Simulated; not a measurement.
# Ti6Si2C4, PBE: a self-consistent calculation at fixed positions

Program: an electronic-structure code (development build), plane waves with its own PAW datasets. The cell is strained, with displaced atoms. It was generated, and needn't be a real material.

## Input

Lengths are in Å, energies in eV and positions fractional. Keys for the starting density, mixing and convergence are left out.

```yaml
crystal:
  lattice:
    - [1.48863, 2.737182, -0.0073]
    - [-1.463862, 2.722882, -0.08245]
    - [0.433167, -0.298676, 18.521813]
  atoms:
    - { symbol: Ti, position: [0.985298, 0.002347, 0.001634] }
    - { symbol: Ti, position: [0.030264, 0.978373, 0.499631] }
    - { symbol: Ti, position: [0.660965, 0.679775, 0.135159] }
    - { symbol: Ti, position: [0.323262, 0.3466, 0.635981] }
    - { symbol: Ti, position: [0.655765, 0.667714, 0.366177] }
    - { symbol: Ti, position: [0.361143, 0.33816, 0.86452] }
    - { symbol: Si, position: [0.984633, 0.005146, 0.251007] }
    - { symbol: Si, position: [0.998556, 0.99468, 0.750354] }
    - { symbol: C, position: [0.334079, 0.332214, 0.073569] }
    - { symbol: C, position: [0.667611, 0.667197, 0.573502] }
    - { symbol: C, position: [0.346996, 0.307023, 0.429237] }
    - { symbol: C, position: [0.663301, 0.669602, 0.927934] }
kpoints:
  mp_grid: { grid: [7, 7, 1], shift: [0.0, 0.5, 0.0] }
magnetization:
  spin_polarized: false
scf:
  occupations: { method: fermi_dirac }
  lower_state_search: "off"
hamiltonian:
  pseudopotentials: { kind: paw }
  xc: pbe
basis:
  ecutwfc: 420
```

## Result

- Free energy: -17282.6015 eV per cell, -1440.2168 eV per atom (its zero depends on the PAW datasets)
- Energy extrapolated to zero smearing: -17282.5367 eV per cell
- Valence electrons: 96
- k-points at the start of the run: 25
- Spin: not polarised

Electrons near each atom are the smooth valence density's integral over a sphere (radii in Å: Ti 1.40, Si 1.40, C 1.06). The spheres may overlap, only waves up to 11 Å⁻¹ are summed, and the values aren't ionic charges.

| Atom | Electrons |
|---|---|
| Ti 1 | 11.36 |
| Ti 2 | 11.40 |
| Ti 3 | 11.34 |
| Ti 4 | 11.33 |
| Ti 5 | 11.35 |
| Ti 6 | 11.30 |
| Si 7 | 3.25 |
| Si 8 | 3.28 |
| C 9 | 3.95 |
| C 10 | 3.93 |
| C 11 | 3.97 |
| C 12 | 3.90 |

Long-wave Fourier components of the smooth valence density, as the integral over the cell of the density times exp(-iG·r), in electrons:

| h k l | d, Å | Re | Im |
|---|---|---|---|
| 0 0 1 | 18.497 | -0.08 | 0.00 |
| 0 0 2 | 9.249 | 19.1 | -0.21 |
| 0 0 3 | 6.166 | -0.15 | -0.78 |
| 0 0 4 | 4.624 | -16.3 | 0.13 |
| 0 0 5 | 3.699 | 0.04 | -0.91 |
| 0 0 6 | 3.083 | 14.5 | -0.11 |
| 1 1 0 | 2.729 | -1.47 | 0.77 |
| 1 1 -1 | 2.712 | 15.1 | 0.65 |
| 1 1 1 | 2.687 | -14.0 | 2.45 |
| 0 0 7 | 2.643 | 0.10 | -0.02 |
| 1 1 -2 | 2.641 | 10.4 | -1.78 |
| 1 0 0 | 2.607 | -4.23 | -0.38 |
| 1 1 2 | 2.594 | 10.4 | 1.35 |
| 1 0 1 | 2.591 | 12.5 | 2.26 |

This state isn't known to be the ground state.
